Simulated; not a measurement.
# Pd4Au8, a composed functional: a self-consistent calculation at fixed positions

Program: an electronic-structure code (development build), plane waves with its own PAW datasets. The cell is a known structure type with other elements put in, at an estimated volume. It was generated, and needn't be a real material.

## Input

Lengths are in Å, energies in eV and positions fractional. Keys for the starting density, mixing and convergence are left out.

```yaml
crystal:
  lattice:
    - [5.325149, 0.0, 0.0]
    - [0.0, 5.399627, 0.0]
    - [0.0, 0.0, 7.140541]
  atoms:
    - { symbol: Pd, position: [0.0, 0.0, 0.0] }
    - { symbol: Pd, position: [0.5, 0.0, 0.5] }
    - { symbol: Pd, position: [0.5, 0.5, 0.0] }
    - { symbol: Pd, position: [0.0, 0.5, 0.5] }
    - { symbol: Au, position: [0.39, 0.38, 0.41] }
    - { symbol: Au, position: [0.11, 0.62, 0.91] }
    - { symbol: Au, position: [0.89, 0.12, 0.59] }
    - { symbol: Au, position: [0.61, 0.88, 0.09] }
    - { symbol: Au, position: [0.61, 0.62, 0.59] }
    - { symbol: Au, position: [0.89, 0.38, 0.09] }
    - { symbol: Au, position: [0.11, 0.88, 0.41] }
    - { symbol: Au, position: [0.39, 0.12, 0.91] }
kpoints:
  mp_grid: { grid: [4, 4, 3], shift: [0.0, 0.0, 0.5] }
magnetization:
  spin_polarized: false
scf:
  occupations: { method: cold, width: 0.057 }
  lower_state_search: "off"
hamiltonian:
  pseudopotentials: { kind: paw }
  xc: { exchange: pbe, correlation: lda }
basis:
  ecutwfc: 420
```

## Result

- Free energy: -134004.9568 eV per cell, -11167.0797 eV per atom (its zero depends on the PAW datasets)
- Energy extrapolated to zero smearing: -134004.9571 eV per cell
- Valence electrons: 224
- k-points at the start of the run: 18
- Spin: not polarised

Electrons near each atom are the smooth valence density's integral over a sphere (radii in Å: Pd 1.40, Au 1.40). The spheres may overlap, only waves up to 11 Å⁻¹ are summed, and the values aren't ionic charges.

| Atom | Electrons |
|---|---|
| Pd 1 | 18.42 |
| Pd 2 | 18.42 |
| Pd 3 | 18.42 |
| Pd 4 | 18.42 |
| Au 5 | 18.71 |
| Au 6 | 18.71 |
| Au 7 | 18.71 |
| Au 8 | 18.71 |
| Au 9 | 18.71 |
| Au 10 | 18.71 |
| Au 11 | 18.71 |
| Au 12 | 18.71 |

Long-wave Fourier components of the smooth valence density, as its integral over the cell times exp(-iG·r), in electrons:

| h k l | d, Å | Re | Im |
|---|---|---|---|
| 0 0 2 | 3.570 | 98.1 | 0.00 |
| 1 1 1 | 3.349 | 2.03 | 0.00 |
| 1 1 -1 | 3.349 | 2.03 | 0.00 |
| 1 -1 1 | 3.349 | 2.03 | 0.00 |
| 1 -1 -1 | 3.349 | 2.03 | 0.00 |
| 1 0 2 | 2.966 | 53.4 | 0.00 |
| 1 0 -2 | 2.966 | -53.4 | 0.00 |
| 0 2 0 | 2.700 | 48.2 | 0.00 |
| 2 0 0 | 2.663 | 57.9 | 0.00 |
| 1 1 2 | 2.599 | -38.7 | 0.00 |
| 1 1 -2 | 2.599 | 38.7 | 0.00 |
| 1 -1 2 | 2.599 | 38.7 | 0.00 |
| 1 -1 -2 | 2.599 | -38.7 | 0.00 |
| 0 2 1 | 2.525 | 42.2 | 0.00 |

This state isn't known to be the ground state.
